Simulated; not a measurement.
# Ba2Br2F2, PBE: a self-consistent calculation at fixed positions

Program: an electronic-structure code (development build), plane waves with its own PAW datasets. The cell is strained, with displaced atoms. It was generated, and needn't be a real material.

## Input

Lengths are in Å, energies in eV and positions fractional. Keys for the starting density, mixing and convergence are left out.

```yaml
crystal:
  lattice:
    - [4.486565, 0.001904, 0.008459]
    - [0.001904, 4.488534, -0.013371]
    - [0.013962, -0.02207, 7.371872]
  atoms:
    - { symbol: Ba, position: [0.236847, 0.293802, 0.213284] }
    - { symbol: Ba, position: [0.78143, 0.731401, 0.793713] }
    - { symbol: Br, position: [0.266015, 0.271612, 0.667223] }
    - { symbol: Br, position: [0.706299, 0.749386, 0.360883] }
    - { symbol: F, position: [0.776632, 0.250016, 0.987695] }
    - { symbol: F, position: [0.212853, 0.747908, 0.99715] }
kpoints:
  mp_grid: { grid: [4, 4, 3], shift: [0.5, 0.0, 0.5] }
magnetization:
  spin_polarized: false
scf:
  occupations: { method: methfessel_paxton, width: 0.1886 }
  lower_state_search: "off"
hamiltonian:
  pseudopotentials: { kind: paw }
  xc: pbe
basis:
  ecutwfc: 420
```

## Result

- Free energy: -19094.8603 eV per cell, -3182.4767 eV per atom (its zero depends on the PAW datasets)
- Energy extrapolated to zero smearing: -19094.8603 eV per cell
- Valence electrons: 48
- k-points at the start of the run: 24
- Spin: not polarised

Electrons near each atom are the smooth valence density's integral over a sphere (radii in Å: Ba 1.40, Br 1.40, F 0.96). The spheres may overlap, only waves up to 11 Å⁻¹ are summed, and the values aren't ionic charges.

| Atom | Electrons |
|---|---|
| Ba 1 | 7.34 |
| Ba 2 | 7.39 |
| Br 3 | 6.16 |
| Br 4 | 6.15 |
| F 5 | 6.69 |
| F 6 | 6.70 |

Long-wave Fourier components of the smooth valence density, as its integral over the cell times exp(-iG·r), in electrons:

| h k l | d, Å | Re | Im |
|---|---|---|---|
| 0 0 1 | 7.372 | 10.7 | 1.24 |
| 0 1 0 | 4.489 | -3.04 | 0.23 |
| 1 0 0 | 4.487 | 2.39 | -0.14 |
| 0 1 -1 | 3.844 | 2.02 | -0.62 |
| 1 0 1 | 3.839 | 0.57 | 0.92 |
| 1 0 -1 | 3.826 | 6.94 | -1.38 |
| 0 1 1 | 3.824 | -2.47 | -0.07 |
| 0 0 2 | 3.686 | 1.12 | 1.99 |
| 1 1 0 | 3.175 | -2.59 | 1.34 |
| 1 -1 0 | 3.172 | 2.30 | 0.84 |
| 1 -1 1 | 2.921 | -9.77 | -0.96 |
| 1 1 -1 | 2.917 | 12.8 | 0.62 |
| 1 1 1 | 2.914 | 11.4 | 1.00 |
| 1 -1 -1 | 2.906 | -14.7 | -0.67 |

This state isn't known to be the ground state.
